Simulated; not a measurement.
# OZnMo, PBE: a self-consistent calculation at fixed positions

Program: an electronic-structure code (development build), plane waves with its own PAW datasets. The system is an isolated atom, molecule or cluster in a periodic box.

## Input

Lengths are in Å, energies in eV and positions fractional. Keys for the starting density, mixing and convergence are left out.

```yaml
crystal:
  lattice:
    - [9.42745, 0.0, 0.0]
    - [0.0, 9.172096, 0.0]
    - [0.0, 0.0, 12.523072]
  atoms:
    - { symbol: O, position: [0.488001686, 0.474125497, 0.512611081] }
    - { symbol: Zn, position: [0.461283249, 0.474683455, 0.347257013] }
    - { symbol: Mo, position: [0.538716751, 0.525874503, 0.652742987] }
kpoints:
  mp_grid: { grid: [1, 1, 1], shift: [0.0, 0.0, 0.0] }
magnetization:
  spin_polarized: false
scf:
  occupations: { method: fermi_dirac }
  lower_state_search: "off"
hamiltonian:
  pseudopotentials: { kind: paw }
  xc: pbe
basis:
  ecutwfc: 420
```

## Result

- Free energy: -8833.6743 eV per cell, -2944.5581 eV per atom (its zero depends on the PAW datasets)
- Energy extrapolated to zero smearing: -8833.4411 eV per cell
- Valence electrons: 32
- k-points at the start of the run: 1
- Spin: not polarised

Electrons near each atom are the smooth valence density's integral over a sphere (radii in Å: O 0.95, Zn 1.40, Mo 1.40). The spheres may overlap, only waves up to 11 Å⁻¹ are summed, and the values aren't ionic charges.

| Atom | Electrons |
|---|---|
| O 1 | 5.53 |
| Zn 2 | 10.93 |
| Mo 3 | 12.40 |

Long-wave Fourier components of the smooth valence density, as its integral over the cell times exp(-iG·r), in electrons:

| h k l | d, Å | Re | Im |
|---|---|---|---|
| 0 0 1 | 12.523 | -20.4 | 1.68 |
| 1 0 0 | 9.427 | -29.5 | -0.18 |
| 0 1 0 | 9.172 | -29.7 | -0.75 |
| 1 0 1 | 7.532 | 14.4 | -1.07 |
| 1 0 -1 | 7.532 | 23.5 | 1.54 |
| 0 1 1 | 7.400 | 16.1 | -0.50 |
| 0 1 -1 | 7.400 | 22.0 | 2.06 |
| 1 1 0 | 6.574 | 26.6 | 1.03 |
| 1 -1 0 | 6.574 | 28.4 | -0.52 |
| 0 0 2 | 6.261 | -2.04 | -2.05 |
| 1 1 1 | 5.821 | -10.2 | -0.10 |
| 1 1 -1 | 5.821 | -24.1 | -2.03 |
| 1 -1 1 | 5.821 | -16.8 | 1.50 |
| 1 -1 -1 | 5.821 | -19.8 | -0.47 |

This state isn't known to be the ground state.
